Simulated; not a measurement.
# TiOs, PBE: a self-consistent calculation at fixed positions

Program: an electronic-structure code (development build), plane waves with its own PAW datasets. The cell matches entry 1523502 of the Crystallography Open Database, at 1.010 times its volume per atom.

## Input

Lengths are in Å, energies in eV and positions fractional. Keys for the starting density, mixing and convergence are left out.

```yaml
crystal:
  lattice:
    - [3.08063791, 0.0, 0.0]
    - [0.0, 3.08063791, 0.0]
    - [0.0, 0.0, 3.08063791]
  atoms:
    - { symbol: Ti, position: [0.5, 0.5, 0.5] }
    - { symbol: Os, position: [0.0, 0.0, 0.0] }
kpoints:
  mp_grid: { grid: [6, 6, 6], shift: [0.5, 0.5, 0.5] }
magnetization:
  spin_polarized: false
scf:
  occupations: { method: fermi_dirac }
hamiltonian:
  pseudopotentials: { kind: paw }
  xc: pbe
basis:
  ecutwfc: 420
```

## Result

- Free energy: -13885.6106 eV per cell, -6942.8053 eV per atom (its zero depends on the PAW datasets)
- Energy extrapolated to zero smearing: -13885.6009 eV per cell
- Valence electrons: 28
- k-points at the start of the run: 10
- Spin: not polarised

Electrons near each atom are the smooth valence density's integral over a sphere (radii in Å: Ti 1.40, Os 1.40). The spheres may overlap, only waves up to 11 Å⁻¹ are summed, and the values aren't ionic charges.

| Atom | Electrons |
|---|---|
| Ti 1 | 11.35 |
| Os 2 | 15.00 |

Long-wave Fourier components of the smooth valence density, as its integral over the cell times exp(-iG·r), in electrons:

| h k l | d, Å | Re | Im |
|---|---|---|---|
| 0 0 1 | 3.081 | 1.88 | 0.00 |
| 0 1 0 | 3.081 | 1.88 | 0.00 |
| 1 0 0 | 3.081 | 1.88 | 0.00 |
| 0 1 1 | 2.178 | 11.2 | 0.00 |
| 0 1 -1 | 2.178 | 11.2 | 0.00 |
| 1 0 1 | 2.178 | 11.2 | 0.00 |
| 1 0 -1 | 2.178 | 11.2 | 0.00 |
| 1 1 0 | 2.178 | 11.2 | 0.00 |
| 1 -1 0 | 2.178 | 11.2 | 0.00 |
| 1 1 1 | 1.779 | -0.09 | 0.00 |
| 1 1 -1 | 1.779 | -0.09 | 0.00 |
| 1 -1 1 | 1.779 | -0.09 | 0.00 |
| 1 -1 -1 | 1.779 | -0.09 | 0.00 |
| 0 0 2 | 1.540 | 5.84 | 0.00 |

This state isn't known to be the ground state.
